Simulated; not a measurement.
# Pt4Ga8, PBE: a self-consistent calculation at fixed positions

Program: an electronic-structure code (development build), plane waves with its own PAW datasets. The cell is strained, with displaced atoms. It was generated, and needn't be a real material.

## Input

Lengths are in Å, energies in eV and positions fractional. Keys for the starting density, mixing and convergence are left out.

```yaml
crystal:
  lattice:
    - [-2.97449, 0.0637, 3.074072]
    - [3.030284, -5.881511, 3.002467]
    - [2.849733, 5.828359, 3.076714]
  atoms:
    - { symbol: Pt, position: [0.001838, 0.996641, 0.01847] }
    - { symbol: Pt, position: [0.990542, 0.510443, 0.524193] }
    - { symbol: Pt, position: [0.473337, 0.045615, 0.503306] }
    - { symbol: Pt, position: [0.493167, 0.501422, 0.024498] }
    - { symbol: Ga, position: [0.977759, 0.099458, 0.364464] }
    - { symbol: Ga, position: [0.97312, 0.620154, 0.866833] }
    - { symbol: Ga, position: [0.510283, 0.09224, 0.841952] }
    - { symbol: Ga, position: [0.494176, 0.597869, 0.352154] }
    - { symbol: Ga, position: [0.006784, 0.392299, 0.128468] }
    - { symbol: Ga, position: [0.979544, 0.872046, 0.624493] }
    - { symbol: Ga, position: [0.439509, 0.40358, 0.626863] }
    - { symbol: Ga, position: [0.55644, 0.844812, 0.143777] }
kpoints:
  mp_grid: { grid: [4, 3, 3], shift: [0.0, 0.0, 0.5] }
magnetization:
  spin_polarized: false
scf:
  occupations: { method: fermi_dirac }
  lower_state_search: "off"
hamiltonian:
  pseudopotentials: { kind: paw }
  xc: pbe
basis:
  ecutwfc: 420
```

## Result

- Free energy: -80360.6566 eV per cell, -6696.7214 eV per atom (its zero depends on the PAW datasets)
- Energy extrapolated to zero smearing: -80360.5781 eV per cell
- Valence electrons: 176
- k-points at the start of the run: 19
- Spin: not polarised

Electrons near each atom are the smooth valence density's integral over a sphere (radii in Å: Pt 1.40, Ga 1.40). The spheres may overlap, only waves up to 11 Å⁻¹ are summed, and the values aren't ionic charges.

| Atom | Electrons |
|---|---|
| Pt 1 | 17.20 |
| Pt 2 | 17.36 |
| Pt 3 | 17.29 |
| Pt 4 | 17.40 |
| Ga 5 | 12.41 |
| Ga 6 | 12.29 |
| Ga 7 | 12.15 |
| Ga 8 | 12.39 |
| Ga 9 | 12.19 |
| Ga 10 | 12.05 |
| Ga 11 | 12.38 |
| Ga 12 | 12.32 |

Long-wave Fourier components of the smooth valence density, as its integral over the cell times exp(-iG·r), in electrons:

| h k l | d, Å | Re | Im |
|---|---|---|---|
| 0 1 0 | 6.897 | -3.53 | 2.66 |
| 0 0 1 | 6.809 | -1.76 | -2.30 |
| 0 1 -1 | 5.853 | -2.42 | 4.66 |
| 1 0 0 | 4.274 | 1.28 | 1.94 |
| 0 1 1 | 4.226 | -0.79 | 6.29 |
| 1 0 1 | 3.695 | 4.22 | 7.26 |
| 1 1 0 | 3.648 | -3.72 | 8.20 |
| 1 -1 0 | 3.618 | 9.38 | 0.97 |
| 0 2 -1 | 3.561 | -3.80 | 6.77 |
| 1 0 -1 | 3.549 | -1.67 | 2.77 |
| 0 1 -2 | 3.525 | -3.65 | -11.5 |
| 1 -1 1 | 3.503 | 49.1 | -1.63 |
| 0 2 0 | 3.448 | 59.0 | -7.69 |
| 0 0 2 | 3.405 | 35.1 | -11.8 |

This state isn't known to be the ground state.
